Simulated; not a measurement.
# I6Ga2, HSE06: a self-consistent calculation at fixed positions

Program: an electronic-structure code (development build), plane waves with its own PAW datasets. The cell is a known structure type with other elements put in, then strained and with its atoms displaced. It was generated, and needn't be a real material.

## Input

Lengths are in Å, energies in eV and positions fractional. Keys for the starting density, mixing and convergence are left out.

```yaml
crystal:
  lattice:
    - [7.358373, 0.029636, 0.048831]
    - [-3.653521, 6.153819, 0.080888]
    - [-3.620176, 2.167032, 7.233265]
  atoms:
    - { symbol: I, position: [0.720893, 0.912523, 0.244183] }
    - { symbol: I, position: [0.154529, 0.649928, 0.296664] }
    - { symbol: I, position: [0.432314, 0.240968, 0.213643] }
    - { symbol: I, position: [0.193521, 0.042839, 0.719751] }
    - { symbol: I, position: [0.883351, 0.413984, 0.733149] }
    - { symbol: I, position: [0.617558, 0.79799, 0.711805] }
    - { symbol: Ga, position: [0.063835, 0.974757, 0.131418] }
    - { symbol: Ga, position: [0.005817, 0.098256, 0.843103] }
kpoints:
  mp_grid: { grid: [2, 2, 2], shift: [0, 0, 0] }
magnetization:
  spin_polarized: false
scf:
  occupations: { method: fermi_dirac }
hamiltonian:
  pseudopotentials: { kind: paw }
  xc: hse06
total_charge: -1
basis:
  ecutwfc: 420
```

## Result

The hybrid ran on the mesh above. Its free energy and density were then corrected to a 3×3×3 mesh, by adding the change that a PBE run showed between the two meshes.

- Free energy: -52668.2819 eV per cell, -6583.5352 eV per atom (its zero depends on the PAW datasets)
- Valence electrons: 129
- k-points at the start of the run: 8
- Spin: not polarised

Electrons near each atom are the smooth valence density's integral over a sphere (radii in Å: I 1.40, Ga 1.40). The spheres may overlap, only waves up to 11 Å⁻¹ are summed, and the values aren't ionic charges.

| Atom | Electrons |
|---|---|
| I 1 | 15.08 |
| I 2 | 15.21 |
| I 3 | 15.18 |
| I 4 | 15.25 |
| I 5 | 15.17 |
| I 6 | 15.13 |
| Ga 7 | 12.55 |
| Ga 8 | 12.62 |

Long-wave Fourier components of the smooth valence density, as its integral over the cell times exp(-iG·r), in electrons:

| h k l | d, Å | Re | Im |
|---|---|---|---|
| 0 0 1 | 7.219 | 6.18 | 1.47 |
| 1 0 0 | 6.133 | 19.6 | -2.60 |
| 1 -1 -1 | 6.056 | 23.5 | -8.58 |
| 0 1 0 | 5.877 | 31.3 | 2.61 |
| 0 1 1 | 5.439 | 22.5 | -10.4 |
| 1 -1 0 | 5.429 | 15.3 | -0.67 |
| 1 0 -1 | 5.403 | 19.8 | -15.8 |
| 1 0 1 | 4.178 | -2.59 | 11.5 |
| 1 -1 -2 | 4.118 | 12.6 | 11.1 |
| 0 1 -1 | 4.001 | 3.91 | -9.17 |
| 2 -1 -1 | 3.679 | -20.2 | -4.51 |
| 0 0 2 | 3.610 | -68.8 | -12.4 |
| 0 1 2 | 3.603 | -12.8 | -13.3 |
| 1 1 0 | 3.600 | -4.30 | -6.97 |

This state isn't known to be the ground state.
